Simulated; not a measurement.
# SrCoO3, a composed functional: a self-consistent calculation at fixed positions

Program: an electronic-structure code (development build), plane waves with its own PAW datasets. The cell matches entry 1551939 of the Crystallography Open Database, at 0.975 times its volume per atom.

## Input

Lengths are in Å, energies in eV and positions fractional. Keys for the starting density, mixing and convergence are left out.

```yaml
crystal:
  lattice:
    - [3.796478, 0.0, 0.0]
    - [0.0, 3.796478, 0.0]
    - [0.0, 0.0, 3.796478]
  atoms:
    - { symbol: Sr, position: [0.0, 0.0, 0.0] }
    - { symbol: Co, position: [0.5, 0.5, 0.5] }
    - { symbol: O, position: [0.5, 0.5, 0.0] }
    - { symbol: O, position: [0.0, 0.5, 0.5] }
    - { symbol: O, position: [0.5, 0.0, 0.5] }
kpoints:
  mp_grid: { grid: [5, 5, 5], shift: [0, 0, 0] }
magnetization:
  spin_polarized: false
scf:
  occupations: { method: cold, width: 0.0343 }
hamiltonian:
  pseudopotentials: { kind: paw }
  xc: { preset: r2scan0, exx: 0.193 }
basis:
  ecutwfc: 500
```

## Result

- Free energy: -10389.4215 eV per cell, -2077.8843 eV per atom (its zero depends on the PAW datasets)
- Energy extrapolated to zero smearing: -10389.4214 eV per cell
- Valence electrons: 45
- k-points at the start of the run: 10
- Spin: not polarised

Electrons near each atom are the smooth valence density's integral over a sphere (radii in Å: Sr 1.40, Co 1.39, O 0.95). The spheres may overlap, only waves up to 11 Å⁻¹ are summed, and the values aren't ionic charges.

| Atom | Electrons |
|---|---|
| Sr 1 | 8.10 |
| Co 2 | 17.81 |
| O 3 | 5.70 |
| O 4 | 5.70 |
| O 5 | 5.70 |

Long-wave Fourier components of the smooth valence density, as its integral over the cell times exp(-iG·r), in electrons:

| h k l | d, Å | Re | Im |
|---|---|---|---|
| 0 0 1 | 3.796 | -12.7 | 0.00 |
| 0 1 0 | 3.796 | -12.7 | 0.00 |
| 1 0 0 | 3.796 | -12.7 | 0.00 |
| 0 1 1 | 2.684 | 11.5 | 0.00 |
| 0 1 -1 | 2.684 | 11.5 | 0.00 |
| 1 0 1 | 2.684 | 11.5 | 0.00 |
| 1 0 -1 | 2.684 | 11.5 | 0.00 |
| 1 1 0 | 2.684 | 11.5 | 0.00 |
| 1 -1 0 | 2.684 | 11.5 | 0.00 |
| 1 1 1 | 2.192 | 2.84 | 0.00 |
| 1 1 -1 | 2.192 | 2.84 | 0.00 |
| 1 -1 1 | 2.192 | 2.84 | 0.00 |
| 1 -1 -1 | 2.192 | 2.84 | 0.00 |
| 0 0 2 | 1.898 | 19.4 | 0.00 |

This state isn't known to be the ground state.
